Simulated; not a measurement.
# Sb4Br4Sn4, PBE: a self-consistent calculation at fixed positions

Program: an electronic-structure code (development build), plane waves with its own PAW datasets. The cell is a known structure type with other elements put in, at an estimated volume. It was generated, and needn't be a real material.

## Input

Lengths are in Å, energies in eV and positions fractional. Keys for the starting density, mixing and convergence are left out.

```yaml
crystal:
  lattice:
    - [-5.976839, 0.0, 0.0]
    - [2.98842, 0.0, 10.42615]
    - [2.98842, 5.359796, 0.0]
  atoms:
    - { symbol: Sb, position: [0.54823, 0.09646, 0.25] }
    - { symbol: Sb, position: [0.70177, 0.40354, 0.25] }
    - { symbol: Sb, position: [0.45177, 0.90354, 0.75] }
    - { symbol: Sb, position: [0.29823, 0.59646, 0.75] }
    - { symbol: Br, position: [0.99921, 0.99842, 0.25] }
    - { symbol: Br, position: [0.25079, 0.50158, 0.25] }
    - { symbol: Br, position: [0.00079, 0.00158, 0.75] }
    - { symbol: Br, position: [0.74921, 0.49842, 0.75] }
    - { symbol: Sn, position: [0.2952, 0.25, 0.5904] }
    - { symbol: Sn, position: [0.9548, 0.25, 0.9096] }
    - { symbol: Sn, position: [0.7048, 0.75, 0.4096] }
    - { symbol: Sn, position: [0.0452, 0.75, 0.0904] }
kpoints:
  mp_grid: { grid: [4, 2, 4], shift: [0.0, 0.0, 0.5] }
magnetization:
  spin_polarized: false
scf:
  occupations: { method: fermi_dirac }
  lower_state_search: "off"
hamiltonian:
  pseudopotentials: { kind: paw }
  xc: pbe
basis:
  ecutwfc: 420
```

## Result

- Free energy: -61164.0455 eV per cell, -5097.0038 eV per atom (its zero depends on the PAW datasets)
- Energy extrapolated to zero smearing: -61163.9354 eV per cell
- Valence electrons: 144
- k-points at the start of the run: 12
- Spin: not polarised

Electrons near each atom are the smooth valence density's integral over a sphere (radii in Å: Sb 1.40, Br 1.40, Sn 1.40). The spheres may overlap, only waves up to 11 Å⁻¹ are summed, and the values aren't ionic charges.

| Atom | Electrons |
|---|---|
| Sb 1 | 12.84 |
| Sb 2 | 12.84 |
| Sb 3 | 12.84 |
| Sb 4 | 12.84 |
| Br 5 | 6.11 |
| Br 6 | 6.11 |
| Br 7 | 6.11 |
| Br 8 | 6.11 |
| Sn 9 | 11.98 |
| Sn 10 | 11.98 |
| Sn 11 | 11.98 |
| Sn 12 | 11.98 |

Long-wave Fourier components of the smooth valence density, as its integral over the cell times exp(-iG·r), in electrons:

| h k l | d, Å | Re | Im |
|---|---|---|---|
| 0 2 0 | 5.213 | -7.29 | 0.00 |
| 1 0 -1 | 5.064 | -4.96 | 0.00 |
| 1 0 0 | 5.064 | -4.96 | 0.00 |
| 1 -1 0 | 5.064 | -4.96 | 0.00 |
| 1 -1 -1 | 5.064 | 4.96 | 0.00 |
| 0 1 1 | 4.767 | -3.25 | 0.00 |
| 0 1 -1 | 4.767 | 3.25 | 0.00 |
| 1 1 0 | 4.174 | -1.02 | 0.00 |
| 1 1 -1 | 4.174 | 1.02 | 0.00 |
| 1 -2 0 | 4.174 | -1.02 | 0.00 |
| 1 -2 -1 | 4.174 | -1.02 | 0.00 |
| 1 2 0 | 3.258 | -25.0 | 0.00 |
| 1 2 -1 | 3.258 | -25.0 | 0.00 |
| 1 -3 0 | 3.258 | -25.0 | 0.00 |

This state isn't known to be the ground state.
